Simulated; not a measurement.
# O7Zn2V2H, a composed functional: a self-consistent calculation at fixed positions

Program: an electronic-structure code (development build), plane waves with its own PAW datasets. The cell is a crystal's, with a point defect. It was generated, and needn't be a real material. It carries a charge of -2 e.

## Input

Lengths are in Å, energies in eV and positions fractional. Keys for the starting density, mixing and convergence are left out.

```yaml
crystal:
  lattice:
    - [3.840841, 4.343611, 0.027953]
    - [3.668424, -4.201981, 0.177448]
    - [1.567565, 0.116888, -4.815475]
  atoms:
    - { symbol: O, position: [0.39019, 0.415286, 0.796635] }
    - { symbol: O, position: [0.588711, 0.593792, 0.194388] }
    - { symbol: O, position: [0.370597, 0.05962, 0.302521] }
    - { symbol: O, position: [0.933528, 0.637741, 0.698928] }
    - { symbol: O, position: [0.64043, 0.942703, 0.710831] }
    - { symbol: O, position: [0.058588, 0.373071, 0.284586] }
    - { symbol: Zn, position: [0.322218, 0.681382, 0.498538] }
    - { symbol: Zn, position: [0.667619, 0.310095, 0.508143] }
    - { symbol: V, position: [0.231396, 0.218499, 0.104119] }
    - { symbol: V, position: [0.78578, 0.773724, 0.917421] }
    - { symbol: O, position: [0.998017, 0.006673, 0.995328] }
    - { symbol: H, position: [0.748445, 0.94359, 0.34309] }
kpoints:
  mp_grid: { grid: [3, 4, 4], shift: [0.5, 0.0, 0.0] }
magnetization:
  spin_polarized: false
scf:
  occupations: { method: fermi_dirac, width: 0.0224 }
  lower_state_search: "off"
hamiltonian:
  pseudopotentials: { kind: paw }
  xc: { exchange: r2scan, correlation: pbesol }
total_charge: -2
basis:
  ecutwfc: 500
```

## Result

- Free energy: -16495.9185 eV per cell, -1374.6599 eV per atom (its zero depends on the PAW datasets)
- Energy extrapolated to zero smearing: -16495.9143 eV per cell
- Valence electrons: 95
- k-points at the start of the run: 26
- Spin: not polarised

Electrons near each atom are the smooth valence density's integral over a sphere (radii in Å: O 0.95, Zn 1.40, V 1.40, H 0.66). The spheres may overlap, only waves up to 11 Å⁻¹ are summed, and the values aren't ionic charges.

| Atom | Electrons |
|---|---|
| O 1 | 5.81 |
| O 2 | 5.84 |
| O 3 | 5.84 |
| O 4 | 5.88 |
| O 5 | 5.76 |
| O 6 | 5.83 |
| Zn 7 | 11.16 |
| Zn 8 | 11.09 |
| V 9 | 14.87 |
| V 10 | 15.11 |
| O 11 | 5.76 |
| H 12 | 0.58 |

Long-wave Fourier components of the smooth valence density, as the integral over the cell of the density times exp(-iG·r), in electrons:

| h k l | d, Å | Re | Im |
|---|---|---|---|
| 1 0 0 | 5.578 | -6.58 | 0.46 |
| 0 1 0 | 5.434 | -4.44 | 0.38 |
| 0 0 1 | 4.854 | -0.35 | -1.30 |
| 1 -1 0 | 4.268 | 16.5 | 0.46 |
| 1 0 1 | 4.201 | -2.31 | 1.02 |
| 0 1 1 | 4.019 | -4.20 | -0.32 |
| 1 1 0 | 3.601 | -8.58 | 2.78 |
| 1 1 1 | 3.386 | -40.1 | 0.41 |
| 0 1 -1 | 3.320 | 24.5 | 1.29 |
| 1 0 -1 | 3.288 | 26.7 | -0.20 |
| 1 -1 1 | 3.265 | 35.1 | -0.53 |
| 1 -1 -1 | 3.149 | 33.6 | 0.36 |
| 2 0 0 | 2.789 | -12.3 | 1.77 |
| 2 0 1 | 2.720 | -6.40 | 1.05 |

This state isn't known to be the ground state.
